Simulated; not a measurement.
# Al2S8P2, PBE: a self-consistent calculation at fixed positions

Program: an electronic-structure code (development build), plane waves with its own PAW datasets. The cell is a slab in vacuum. It was generated, and needn't be a real material.

## Input

Lengths are in Å, energies in eV and positions fractional. Keys for the starting density, mixing and convergence are left out.

```yaml
crystal:
  lattice:
    - [5.587301, 0.0, 0.0]
    - [0.004778, -8.981649, 0.0]
    - [0.0, 0.0, 21.28331555]
  atoms:
    - { symbol: Al, position: [0.505593, 0.502522, 0.46763132] }
    - { symbol: S, position: [0.196035, 0.122487, 0.53538962] }
    - { symbol: S, position: [0.799982, 0.121105, 0.39920755] }
    - { symbol: S, position: [0.197776, 0.880694, 0.40017584] }
    - { symbol: S, position: [0.803921, 0.871194, 0.53465926] }
    - { symbol: Al, position: [0.997074, 0.001792, 0.4665931] }
    - { symbol: S, position: [0.73474, 0.630492, 0.41460926] }
    - { symbol: S, position: [0.254889, 0.623462, 0.51855819] }
    - { symbol: S, position: [0.742858, 0.367561, 0.51889345] }
    - { symbol: S, position: [0.2549, 0.374834, 0.41354941] }
    - { symbol: P, position: [0.992105, 0.999514, 0.60079245] }
    - { symbol: P, position: [0.990515, 0.505119, 0.4662016] }
kpoints:
  mp_grid: { grid: [3, 2, 1], shift: [0.0, 0.5, 0.0] }
magnetization:
  spin_polarized: false
scf:
  occupations: { method: fermi_dirac }
hamiltonian:
  pseudopotentials: { kind: paw }
  xc: pbe
basis:
  ecutwfc: 420
efield:
  axis: 3
  dipole_correction: true
```

## Result

- Free energy: -9803.9150 eV per cell, -816.9929 eV per atom (its zero depends on the PAW datasets)
- Energy extrapolated to zero smearing: -9803.8234 eV per cell
- Valence electrons: 64
- k-points at the start of the run: 3
- Spin: not polarised

Electrons near each atom are the smooth valence density's integral over a sphere (radii in Å: Al 1.40, S 1.32, P 1.39). The spheres may overlap, only waves up to 11 Å⁻¹ are summed, and the values aren't ionic charges.

| Atom | Electrons |
|---|---|
| Al 1 | 3.43 |
| S 2 | 5.45 |
| S 3 | 5.12 |
| S 4 | 5.12 |
| S 5 | 5.45 |
| Al 6 | 3.20 |
| S 7 | 5.49 |
| S 8 | 5.50 |
| S 9 | 5.44 |
| S 10 | 5.39 |
| P 11 | 4.53 |
| P 12 | 5.06 |

Long-wave Fourier components of the smooth valence density, as the integral over the cell of the density times exp(-iG·r), in electrons:

| h k l | d, Å | Re | Im |
|---|---|---|---|
| 0 0 1 | 21.283 | -57.2 | -8.48 |
| 0 0 2 | 10.642 | 40.0 | 12.9 |
| 0 1 0 | 8.982 | 0.57 | 0.17 |
| 0 1 1 | 8.275 | 0.78 | 3.11 |
| 0 1 -1 | 8.275 | 0.73 | -3.48 |
| 0 0 3 | 7.094 | -19.5 | -11.3 |
| 0 1 2 | 6.864 | -3.94 | -5.64 |
| 0 1 -2 | 6.864 | -3.78 | 6.05 |
| 1 0 0 | 5.587 | 12.4 | 0.41 |
| 0 1 3 | 5.567 | 6.92 | 6.97 |
| 0 1 -3 | 5.567 | 6.57 | -7.37 |
| 1 0 1 | 5.404 | -10.9 | 0.13 |
| 1 0 -1 | 5.404 | -10.7 | -0.87 |
| 0 0 4 | 5.321 | 3.25 | 4.83 |

This state isn't known to be the ground state.
